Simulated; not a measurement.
# SbRu, r2SCAN with spin-orbit coupling: a self-consistent calculation at fixed positions

Program: an electronic-structure code (development build), plane waves with its own PAW datasets. The cell is a known structure type with other elements put in, then strained and with its atoms displaced. It was generated, and needn't be a real material.

## Input

Lengths are in Å, energies in eV and positions fractional. Keys for the starting density, mixing and convergence are left out.

```yaml
crystal:
  lattice:
    - [-0.106242, 2.793912, 2.815083]
    - [2.737447, -0.082863, 2.791705]
    - [2.714809, 2.747896, -0.060225]
  atoms:
    - { symbol: Sb, position: [0.463644, 0.526253, 0.513329] }
    - { symbol: Ru, position: [0.989314, 0.040673, 0.942576], spin: 2, spin_axis: [-0.78897, 0.24762, -0.56232] }
kpoints:
  mp_grid: { grid: [5, 6, 6], shift: [0.0, 0.0, 0.5] }
magnetization:
  noncollinear: true
  spin_orbit: true
scf:
  occupations: { method: fermi_dirac, width: 0.0289 }
hamiltonian:
  pseudopotentials: { kind: paw_fr }
  xc: r2scan
basis:
  ecutwfc: 500
```

## Result

- Free energy: -12371.4889 eV per cell, -6185.7444 eV per atom (its zero depends on the PAW datasets)
- Energy extrapolated to zero smearing: -12371.4862 eV per cell
- Valence electrons: 31
- k-points at the start of the run: 180
- Spin: spinor wavefunctions
- Total spin moment of the cell: about (-0.5, 0.1, -0.3) μB

Electrons near each atom are the smooth valence density's integral over a sphere (radii in Å: Sb 1.40, Ru 1.40). The spheres may overlap, only waves up to 11 Å⁻¹ are summed, and the values aren't ionic charges. The spin moments are the program's own, under a smooth weight round each atom that overlaps its neighbours', so an atom can show some of a neighbour's spin and they needn't add up to the total.

| Atom | Electrons | Spin moment (x, y, z), μB |
|---|---|---|
| Sb 1 | 13.15 | -0.01, 0.00, -0.01 |
| Ru 2 | 15.01 | -0.37, 0.12, -0.26 |

Long-wave Fourier components of the smooth valence density, as its integral over the cell times exp(-iG·r), in electrons:

| h k l | d, Å | Re | Im |
|---|---|---|---|
| 1 0 0 | 3.310 | 1.19 | -1.50 |
| 0 1 0 | 3.273 | 0.74 | -1.10 |
| 0 0 1 | 3.237 | 0.29 | 4.53 |
| 1 1 1 | 3.146 | 0.76 | 1.96 |
| 1 1 0 | 2.832 | 17.3 | -1.20 |
| 1 0 1 | 2.810 | 16.5 | 4.99 |
| 0 1 1 | 2.776 | 16.9 | -1.05 |
| 1 -1 0 | 2.022 | 11.1 | 4.14 |
| 1 0 -1 | 2.013 | 11.2 | 0.10 |
| 0 1 -1 | 2.009 | 10.6 | -3.88 |
| 2 1 1 | 1.981 | 11.2 | 2.55 |
| 1 2 1 | 1.953 | 11.2 | -1.51 |
| 1 1 2 | 1.931 | 10.3 | 2.23 |
| 2 1 0 | 1.719 | -0.32 | -1.87 |

This state isn't known to be the ground state.
